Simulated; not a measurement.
# Re6Ce2Pd4, PBE: a self-consistent calculation at fixed positions

Program: an electronic-structure code (development build), plane waves with its own PAW datasets. The cell is a known structure type with other elements put in, at an estimated volume. It was generated, and needn't be a real material.

## Input

Lengths are in Å, energies in eV and positions fractional. Keys for the starting density, mixing and convergence are left out.

```yaml
crystal:
  lattice:
    - [5.46183781, 0.0, 0.0]
    - [-2.7309189, 4.73009267, 0.0]
    - [0.0, 0.0, 8.44084909]
  atoms:
    - { symbol: Re, position: [0.5, 0.0, 0.25] }
    - { symbol: Re, position: [0.5, 0.0, 0.75] }
    - { symbol: Re, position: [0.5, 0.5, 0.25] }
    - { symbol: Re, position: [0.5, 0.5, 0.75] }
    - { symbol: Re, position: [0.0, 0.5, 0.25] }
    - { symbol: Re, position: [0.0, 0.5, 0.75] }
    - { symbol: Ce, position: [0.0, 0.0, 0.0] }
    - { symbol: Ce, position: [0.0, 0.0, 0.5] }
    - { symbol: Pd, position: [0.3333, 0.6667, 0.0] }
    - { symbol: Pd, position: [0.3333, 0.6667, 0.5] }
    - { symbol: Pd, position: [0.6666, 0.3333, 0.0] }
    - { symbol: Pd, position: [0.6666, 0.3333, 0.5] }
kpoints:
  mp_grid: { grid: [4, 4, 2], shift: [0.0, 0.0, 0.5] }
magnetization:
  spin_polarized: true
scf:
  occupations: { method: fermi_dirac }
hamiltonian:
  pseudopotentials: { kind: paw }
  xc: pbe
basis:
  ecutwfc: 420
```

## Result

- Free energy: -106249.6835 eV per cell, -8854.1403 eV per atom (its zero depends on the PAW datasets)
- Energy extrapolated to zero smearing: -106249.3429 eV per cell
- Valence electrons: 186
- k-points at the start of the run: 7
- Spin: collinear, with every site's spin moment under 0.01 μB

Electrons near each atom are the smooth valence density's integral over a sphere (radii in Å: Re 1.40, Ce 1.40, Pd 1.40). The spheres may overlap, only waves up to 11 Å⁻¹ are summed, and the values aren't ionic charges.

| Atom | Electrons |
|---|---|
| Re 1 | 13.71 |
| Re 2 | 13.71 |
| Re 3 | 13.71 |
| Re 4 | 13.71 |
| Re 5 | 13.71 |
| Re 6 | 13.71 |
| Ce 7 | 9.27 |
| Ce 8 | 9.27 |
| Pd 9 | 17.68 |
| Pd 10 | 17.68 |
| Pd 11 | 17.68 |
| Pd 12 | 17.68 |

Long-wave Fourier components of the smooth valence density, as its integral over the cell times exp(-iG·r), in electrons:

| h k l | d, Å | Re | Im |
|---|---|---|---|
| 0 1 0 | 4.730 | -37.2 | 0.00 |
| 1 0 0 | 4.730 | -37.2 | -0.01 |
| 1 -1 0 | 4.730 | -37.2 | -0.01 |
| 0 0 2 | 4.220 | 6.09 | 0.00 |
| 0 1 2 | 3.149 | 2.89 | 0.00 |
| 0 1 -2 | 3.149 | 2.89 | 0.00 |
| 1 0 2 | 3.149 | 2.88 | -0.01 |
| 1 0 -2 | 3.149 | 2.88 | -0.01 |
| 1 -1 2 | 3.149 | 2.88 | -0.01 |
| 1 -1 -2 | 3.149 | 2.88 | -0.01 |
| 1 1 0 | 2.731 | 35.6 | 0.01 |
| 1 -2 0 | 2.731 | 35.6 | 0.01 |
| 2 -1 0 | 2.731 | 35.6 | 0.03 |
| 0 2 0 | 2.365 | 22.8 | 0.00 |

This state isn't known to be the ground state. An open f shell has many self-consistent states, and a run often ends in a higher one.
